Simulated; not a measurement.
# OGeSr3, PBE: a self-consistent calculation at fixed positions

Program: an electronic-structure code (development build), plane waves with its own PAW datasets. The cell is a known structure type with other elements put in, at an estimated volume. It was generated, and needn't be a real material.

## Input

Lengths are in Å, energies in eV and positions fractional. Keys for the starting density, mixing and convergence are left out.

```yaml
crystal:
  lattice:
    - [5.075425, 0.0, 0.0]
    - [0.0, 5.075425, 0.0]
    - [0.0, 0.0, 5.075425]
  atoms:
    - { symbol: O, position: [0.5, 0.5, 0.5] }
    - { symbol: Ge, position: [0.0, 0.0, 0.0] }
    - { symbol: Sr, position: [0.0, 0.5, 0.5] }
    - { symbol: Sr, position: [0.5, 0.0, 0.5] }
    - { symbol: Sr, position: [0.5, 0.5, 0.0] }
kpoints:
  mp_grid: { grid: [4, 4, 4], shift: [0.0, 0.0, 0.0] }
magnetization:
  spin_polarized: false
scf:
  occupations: { method: fermi_dirac, width: 0.0474 }
  lower_state_search: "off"
hamiltonian:
  pseudopotentials: { kind: paw }
  xc: pbe
basis:
  ecutwfc: 420
```

## Result

- Free energy: -15499.5917 eV per cell, -3099.9183 eV per atom (its zero depends on the PAW datasets)
- Energy extrapolated to zero smearing: -15499.5898 eV per cell
- Valence electrons: 50
- k-points at the start of the run: 10
- Spin: not polarised

Electrons near each atom are the smooth valence density's integral over a sphere (radii in Å: O 0.95, Ge 1.40, Sr 1.40). The spheres may overlap, only waves up to 11 Å⁻¹ are summed, and the values aren't ionic charges.

| Atom | Electrons |
|---|---|
| O 1 | 5.65 |
| Ge 2 | 12.74 |
| Sr 3 | 8.08 |
| Sr 4 | 8.08 |
| Sr 5 | 8.08 |

Long-wave Fourier components of the smooth valence density, as the integral over the cell of the density times exp(-iG·r), in electrons:

| h k l | d, Å | Re | Im |
|---|---|---|---|
| 0 0 1 | 5.075 | -0.47 | 0.00 |
| 0 1 0 | 5.075 | -0.47 | 0.00 |
| 1 0 0 | 5.075 | -0.47 | 0.00 |
| 0 1 1 | 3.589 | 10.2 | 0.00 |
| 0 1 -1 | 3.589 | 10.2 | 0.00 |
| 1 0 1 | 3.589 | 10.2 | 0.00 |
| 1 0 -1 | 3.589 | 10.2 | 0.00 |
| 1 1 0 | 3.589 | 10.2 | 0.00 |
| 1 -1 0 | 3.589 | 10.2 | 0.00 |
| 1 1 1 | 2.930 | 18.4 | 0.00 |
| 1 1 -1 | 2.930 | 18.4 | 0.00 |
| 1 -1 1 | 2.930 | 18.4 | 0.00 |
| 1 -1 -1 | 2.930 | 18.4 | 0.00 |
| 0 0 2 | 2.538 | 23.8 | 0.00 |

This state isn't known to be the ground state.
